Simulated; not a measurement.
# Ba2Ga4NiO10, r2SCAN: a self-consistent calculation at fixed positions

Program: an electronic-structure code (development build), plane waves with its own PAW datasets. The cell is a crystal's, with a point defect. It was generated, and needn't be a real material.

## Input

Lengths are in Å, energies in eV and positions fractional. Keys for the starting density, mixing and convergence are left out.

```yaml
crystal:
  lattice:
    - [0.015415, 5.453048, -0.009465]
    - [7.137906, 0.020156, -0.003149]
    - [1.794557, 2.740888, -5.356741]
  atoms:
    - { symbol: Ba, position: [0.009006, 0.00114, 0.990958] }
    - { symbol: Ba, position: [0.992213, 0.496879, 0.013983] }
    - { symbol: Ga, position: [0.693756, 0.106385, 0.597248] }
    - { symbol: Ga, position: [0.715482, 0.590685, 0.592042] }
    - { symbol: Ga, position: [0.274496, 0.398048, 0.411437] }
    - { symbol: Ga, position: [0.310415, 0.898562, 0.392244] }
    - { symbol: Ni, position: [0.495393, 0.746789, 0.006134] }
    - { symbol: O, position: [0.124064, 0.181899, 0.279758] }
    - { symbol: O, position: [0.118005, 0.675033, 0.290926] }
    - { symbol: O, position: [0.59227, 0.170173, 0.30799] }
    - { symbol: O, position: [0.587189, 0.676731, 0.303044] }
    - { symbol: O, position: [0.878431, 0.338356, 0.708976] }
    - { symbol: O, position: [0.889511, 0.831636, 0.689513] }
    - { symbol: O, position: [0.404763, 0.331508, 0.706493] }
    - { symbol: O, position: [0.41965, 0.81641, 0.704292] }
    - { symbol: O, position: [0.517435, 0.003865, 0.993084] }
    - { symbol: O, position: [0.490371, 0.500155, 0.013142] }
kpoints:
  mp_grid: { grid: [4, 3, 4], shift: [0.5, 0.0, 0.5] }
magnetization:
  spin_polarized: false
scf:
  occupations: { method: fermi_dirac }
  lower_state_search: "off"
hamiltonian:
  pseudopotentials: { kind: paw }
  xc: r2scan
basis:
  ecutwfc: 500
```

## Result

- Free energy: -38622.6436 eV per cell, -2271.9202 eV per atom (its zero depends on the PAW datasets)
- Energy extrapolated to zero smearing: -38622.5487 eV per cell
- Valence electrons: 150
- k-points at the start of the run: 24
- Spin: not polarised

Electrons near each atom are the smooth valence density's integral over a sphere (radii in Å: Ba 1.40, Ga 1.40, Ni 1.38, O 0.95). The spheres may overlap, only waves up to 11 Å⁻¹ are summed, and the values aren't ionic charges.

| Atom | Electrons |
|---|---|
| Ba 1 | 7.44 |
| Ba 2 | 7.45 |
| Ga 3 | 11.86 |
| Ga 4 | 11.87 |
| Ga 5 | 11.89 |
| Ga 6 | 11.80 |
| Ni 7 | 18.73 |
| O 8 | 5.54 |
| O 9 | 5.68 |
| O 10 | 5.57 |
| O 11 | 5.65 |
| O 12 | 5.61 |
| O 13 | 5.61 |
| O 14 | 5.57 |
| O 15 | 5.63 |
| O 16 | 5.70 |
| O 17 | 5.71 |

Long-wave Fourier components of the smooth valence density, as its integral over the cell times exp(-iG·r), in electrons:

| h k l | d, Å | Re | Im |
|---|---|---|---|
| 0 1 0 | 6.769 | -1.70 | 15.6 |
| 0 0 1 | 5.351 | -8.52 | -1.47 |
| 0 1 1 | 5.048 | 2.59 | 15.6 |
| 1 0 1 | 4.865 | -29.9 | -1.19 |
| 1 0 0 | 4.852 | -28.3 | -0.41 |
| 1 1 1 | 4.261 | 1.00 | -14.3 |
| 1 -1 0 | 4.234 | -2.91 | 16.1 |
| 1 1 0 | 3.706 | -2.02 | -14.6 |
| 1 -1 1 | 3.700 | 3.30 | 15.6 |
| 0 1 -1 | 3.670 | -0.78 | 14.8 |
| 0 2 1 | 3.386 | -9.21 | 0.49 |
| 0 2 0 | 3.385 | -6.37 | 0.34 |
| 1 1 2 | 3.054 | -0.22 | -12.3 |
| 1 -1 -1 | 3.038 | -0.49 | 13.1 |

This state isn't known to be the ground state.
